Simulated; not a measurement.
# HoCu, a composed functional: a self-consistent calculation at fixed positions

Program: an electronic-structure code (development build), plane waves with its own PAW datasets. The cell is a known structure type with other elements put in, at an estimated volume. It was generated, and needn't be a real material.

## Input

Lengths are in Å, energies in eV and positions fractional. Keys for the starting density, mixing and convergence are left out.

```yaml
crystal:
  lattice:
    - [0.0, 2.662496, 2.662496]
    - [2.662496, 0.0, 2.662496]
    - [2.662496, 2.662496, 0.0]
  atoms:
    - { symbol: Ho, position: [0.0, 0.0, 0.0] }
    - { symbol: Cu, position: [0.5, 0.5, 0.5] }
kpoints:
  mp_grid: { grid: [6, 6, 6], shift: [0.0, 0.0, 0.0] }
magnetization:
  spin_polarized: false
scf:
  occupations: { method: methfessel_paxton, width: 0.036 }
  lower_state_search: "off"
hamiltonian:
  pseudopotentials: { kind: paw }
  xc: { exchange: pbe, correlation: vwn5 }
basis:
  ecutwfc: 420
```

## Result

- Free energy: -18052.0437 eV per cell, -9026.0219 eV per atom (its zero depends on the PAW datasets)
- Energy extrapolated to zero smearing: -18052.0434 eV per cell
- Valence electrons: 40
- k-points at the start of the run: 16
- Spin: not polarised

Electrons near each atom are the smooth valence density's integral over a sphere (radii in Å: Ho 1.40, Cu 1.40). The spheres may overlap, only waves up to 11 Å⁻¹ are summed, and the values aren't ionic charges.

| Atom | Electrons |
|---|---|
| Ho 1 | 19.26 |
| Cu 2 | 18.86 |

Long-wave Fourier components of the smooth valence density, as the integral over the cell of the density times exp(-iG·r), in electrons:

| h k l | d, Å | Re | Im |
|---|---|---|---|
| 0 0 1 | 3.074 | -0.91 | 0.00 |
| 0 1 0 | 3.074 | -0.91 | 0.00 |
| 1 0 0 | 3.074 | -0.91 | 0.00 |
| 1 1 1 | 3.074 | -0.91 | 0.00 |
| 0 1 1 | 2.663 | 26.3 | 0.00 |
| 1 0 1 | 2.663 | 26.3 | 0.00 |
| 1 1 0 | 2.663 | 26.3 | 0.00 |
| 1 2 1 | 1.883 | 19.5 | 0.00 |
| 2 1 1 | 1.883 | 19.5 | 0.00 |
| 0 1 -1 | 1.883 | 19.5 | 0.00 |
| 1 0 -1 | 1.883 | 19.5 | 0.00 |
| 1 1 2 | 1.883 | 19.5 | 0.00 |
| 1 -1 0 | 1.883 | 19.5 | 0.00 |
| 0 1 2 | 1.605 | -2.39 | 0.00 |

A later search on this cell and these settings reached a state 11 meV per atom lower, so the state above isn't the ground state. Spin polarisation was switched off, and a magnetic state may lie much lower.
